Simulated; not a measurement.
# MgK2H4, a composed functional: a self-consistent calculation at fixed positions

Program: an electronic-structure code (development build), plane waves with its own PAW datasets. The cell is disordered. It was generated, and needn't be a real material.

## Input

Lengths are in Å, energies in eV and positions fractional. Keys for the starting density, mixing and convergence are left out.

```yaml
crystal:
  lattice:
    - [4.688348, -0.243562, 0.149909]
    - [-0.279132, 5.121757, 0.866464]
    - [-0.277816, -0.758894, 4.840221]
  atoms:
    - { symbol: Mg, position: [0.725406, 0.792445, 0.294638] }
    - { symbol: K, position: [0.294328, 0.222824, 0.30131] }
    - { symbol: K, position: [0.819403, 0.430205, 0.801676] }
    - { symbol: H, position: [0.791202, 0.17902, 0.381586] }
    - { symbol: H, position: [0.767699, 0.892616, 0.884508] }
    - { symbol: H, position: [0.998567, 0.967329, 0.643941] }
    - { symbol: H, position: [0.061158, 0.862457, 0.939579] }
kpoints:
  mp_grid: { grid: [4, 4, 4], shift: [0.0, 0.0, 0.0] }
magnetization:
  spin_polarized: false
scf:
  occupations: { method: fermi_dirac, width: 0.0748 }
  lower_state_search: "off"
hamiltonian:
  pseudopotentials: { kind: paw }
  xc: { exchange: { rpw86: 0.48, slater: 0.52 }, correlation: lyp }
basis:
  ecutwfc: 420
```

## Result

- Free energy: -5000.8678 eV per cell, -714.4097 eV per atom (its zero depends on the PAW datasets)
- Energy extrapolated to zero smearing: -5000.8572 eV per cell
- Valence electrons: 32
- k-points at the start of the run: 36
- Spin: not polarised

Electrons near each atom are the smooth valence density's integral over a sphere (radii in Å: Mg 1.40, K 1.40, H 0.66). The spheres may overlap, only waves up to 11 Å⁻¹ are summed, and the values aren't ionic charges.

| Atom | Electrons |
|---|---|
| Mg 1 | 8.90 |
| K 2 | 7.91 |
| K 3 | 7.90 |
| H 4 | 0.63 |
| H 5 | 0.56 |
| H 6 | 0.56 |
| H 7 | 0.53 |

Long-wave Fourier components of the smooth valence density, as its integral over the cell times exp(-iG·r), in electrons:

| h k l | d, Å | Re | Im |
|---|---|---|---|
| 0 1 0 | 5.176 | -0.23 | -1.00 |
| 0 0 1 | 4.906 | -2.12 | -7.24 |
| 1 0 0 | 4.673 | 1.75 | 9.40 |
| 1 -1 0 | 3.653 | 8.55 | -2.98 |
| 0 1 1 | 3.585 | 0.32 | -6.34 |
| 0 1 -1 | 3.537 | -5.02 | 7.21 |
| 1 0 -1 | 3.410 | 4.14 | -4.52 |
| 1 0 1 | 3.358 | -1.04 | 6.41 |
| 1 1 0 | 3.309 | -10.8 | -2.90 |
| 1 -1 -1 | 2.961 | -7.98 | 11.2 |
| 1 -1 1 | 2.900 | 0.18 | -14.1 |
| 1 1 -1 | 2.747 | -2.65 | -12.2 |
| 1 1 1 | 2.740 | 7.81 | 9.38 |
| 0 2 0 | 2.588 | -6.94 | 6.09 |

This state isn't known to be the ground state.
